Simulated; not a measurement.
# F8Be6Sr2, r2SCAN: a self-consistent calculation at fixed positions

Program: an electronic-structure code (development build), plane waves with its own PAW datasets. The cell is a known structure type with other elements put in, at an estimated volume, with no exact symmetry. It was generated, and needn't be a real material.

## Input

Lengths are in Å, energies in eV and positions fractional. Keys for the starting density, mixing and convergence are left out.

```yaml
crystal:
  lattice:
    - [4.79753389, 0.07762771, -0.02812653]
    - [-2.33153964, 4.0382915, -0.0133704]
    - [-0.05464805, -0.06154709, 9.02889365]
  atoms:
    - { symbol: F, position: [0.660559, 0.324749, 0.249842] }
    - { symbol: F, position: [0.345075, 0.66501, 0.75942] }
    - { symbol: Be, position: [0.014373, 0.99116, 0.001909] }
    - { symbol: Be, position: [0.001066, 0.999501, 0.486538] }
    - { symbol: F, position: [0.66983, 0.007542, 0.005736] }
    - { symbol: F, position: [0.342626, 0.31114, 0.497977] }
    - { symbol: F, position: [0.973307, 0.666059, 0.999423] }
    - { symbol: F, position: [0.664152, 0.033484, 0.501941] }
    - { symbol: F, position: [0.316336, 0.341028, 0.986079] }
    - { symbol: F, position: [0.003592, 0.657449, 0.50004] }
    - { symbol: Sr, position: [0.318498, 0.631925, 0.253742] }
    - { symbol: Sr, position: [0.672701, 0.331898, 0.744381] }
    - { symbol: Be, position: [0.305241, 0.646817, 0.574466] }
    - { symbol: Be, position: [0.321496, 0.644312, 0.920965] }
    - { symbol: Be, position: [0.675192, 0.331182, 0.072832] }
    - { symbol: Be, position: [0.681971, 0.307911, 0.434242] }
kpoints:
  mp_grid: { grid: [4, 5, 2], shift: [0.0, 0.0, 0.0] }
magnetization:
  spin_polarized: false
scf:
  occupations: { method: gaussian, width: 0.0197 }
  lower_state_search: "off"
hamiltonian:
  pseudopotentials: { kind: paw }
  xc: r2scan
total_charge: 2
basis:
  ecutwfc: 500
```

## Result

- Free energy: -14167.5830 eV per cell, -885.4739 eV per atom (its zero depends on the PAW datasets)
- Energy extrapolated to zero smearing: -14167.5822 eV per cell
- Valence electrons: 86
- k-points at the start of the run: 22
- Spin: not polarised

Electrons near each atom are the smooth valence density's integral over a sphere (radii in Å: F 0.96, Be 1.31, Sr 1.40). The spheres may overlap, only waves up to 11 Å⁻¹ are summed, and the values aren't ionic charges.

| Atom | Electrons |
|---|---|
| F 1 | 6.80 |
| F 2 | 6.84 |
| Be 3 | 4.63 |
| Be 4 | 3.68 |
| F 5 | 6.81 |
| F 6 | 6.83 |
| F 7 | 6.87 |
| F 8 | 6.89 |
| F 9 | 6.86 |
| F 10 | 6.85 |
| Sr 11 | 8.05 |
| Sr 12 | 8.06 |
| Be 13 | 3.13 |
| Be 14 | 4.55 |
| Be 15 | 3.74 |
| Be 16 | 4.98 |

Long-wave Fourier components of the smooth valence density, as its integral over the cell times exp(-iG·r), in electrons:

| h k l | d, Å | Re | Im |
|---|---|---|---|
| 0 0 1 | 9.028 | -0.20 | 0.29 |
| 0 0 2 | 4.514 | 15.2 | 1.40 |
| 1 0 0 | 4.193 | -11.2 | 0.60 |
| 1 -1 0 | 4.075 | -12.0 | -0.47 |
| 0 1 0 | 4.075 | -12.4 | -3.18 |
| 1 0 -1 | 3.828 | -0.40 | 0.87 |
| 1 0 1 | 3.779 | 1.91 | -0.39 |
| 0 1 -1 | 3.733 | 1.16 | 2.11 |
| 1 -1 -1 | 3.719 | 3.49 | 2.13 |
| 1 -1 1 | 3.710 | 1.03 | 2.33 |
| 0 1 1 | 3.696 | -2.46 | 2.24 |
| 1 0 -2 | 3.098 | 8.15 | 1.13 |
| 1 0 2 | 3.046 | 13.0 | 0.36 |
| 0 1 -2 | 3.045 | 11.1 | 0.32 |

This state isn't known to be the ground state.
